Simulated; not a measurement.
# Bi2, LDA: a self-consistent calculation at fixed positions

Program: an electronic-structure code (development build), plane waves with its own PAW datasets. The cell matches entry 7123352 of the Crystallography Open Database, at 0.968 times its volume per atom.

## Input

Lengths are in Å, energies in eV and positions fractional. Keys for the starting density, mixing and convergence are left out.

```yaml
crystal:
  lattice:
    - [2.24937462, 1.2986737, 3.91043299]
    - [-2.24937462, 1.2986737, 3.91043299]
    - [0.0, -2.59735729, 3.91043299]
  atoms:
    - { symbol: Bi, position: [0.23391, 0.23391, 0.23391] }
    - { symbol: Bi, position: [0.76609, 0.76609, 0.76609] }
kpoints:
  mp_grid: { grid: [5, 5, 5], shift: [0.0, 0.0, 0.0] }
magnetization:
  spin_polarized: false
scf:
  occupations: { method: fermi_dirac }
  lower_state_search: "off"
hamiltonian:
  pseudopotentials: { kind: paw }
  xc: lda
basis:
  ecutwfc: 420
```

## Result

- Free energy: -24171.7692 eV per cell, -12085.8846 eV per atom (its zero depends on the PAW datasets)
- Energy extrapolated to zero smearing: -24171.7638 eV per cell
- Valence electrons: 30
- k-points at the start of the run: 19
- Spin: not polarised

Electrons near each atom are the smooth valence density's integral over a sphere (radii in Å: Bi 1.40). The spheres may overlap, only waves up to 11 Å⁻¹ are summed, and the values aren't ionic charges.

| Atom | Electrons |
|---|---|
| Bi 1 | 12.84 |
| Bi 2 | 12.84 |

Long-wave Fourier components of the smooth valence density, as its integral over the cell times exp(-iG·r), in electrons:

| h k l | d, Å | Re | Im |
|---|---|---|---|
| 1 1 1 | 3.910 | -5.99 | 0.00 |
| 0 0 1 | 3.697 | 1.94 | 0.00 |
| 0 1 0 | 3.697 | 1.94 | 0.00 |
| 1 0 0 | 3.697 | 1.94 | 0.00 |
| 1 0 1 | 3.245 | -16.7 | 0.00 |
| 1 1 0 | 3.245 | -16.7 | 0.00 |
| 0 1 1 | 3.245 | -16.7 | 0.00 |
| 1 1 2 | 2.343 | 10.5 | 0.00 |
| 1 2 1 | 2.343 | 10.5 | 0.00 |
| 2 1 1 | 2.343 | 10.5 | 0.00 |
| 0 1 -1 | 2.249 | 10.7 | 0.00 |
| 1 0 -1 | 2.249 | 10.7 | 0.00 |
| 1 -1 0 | 2.249 | 10.7 | 0.00 |
| 1 2 2 | 2.010 | 4.25 | 0.00 |

This state isn't known to be the ground state.
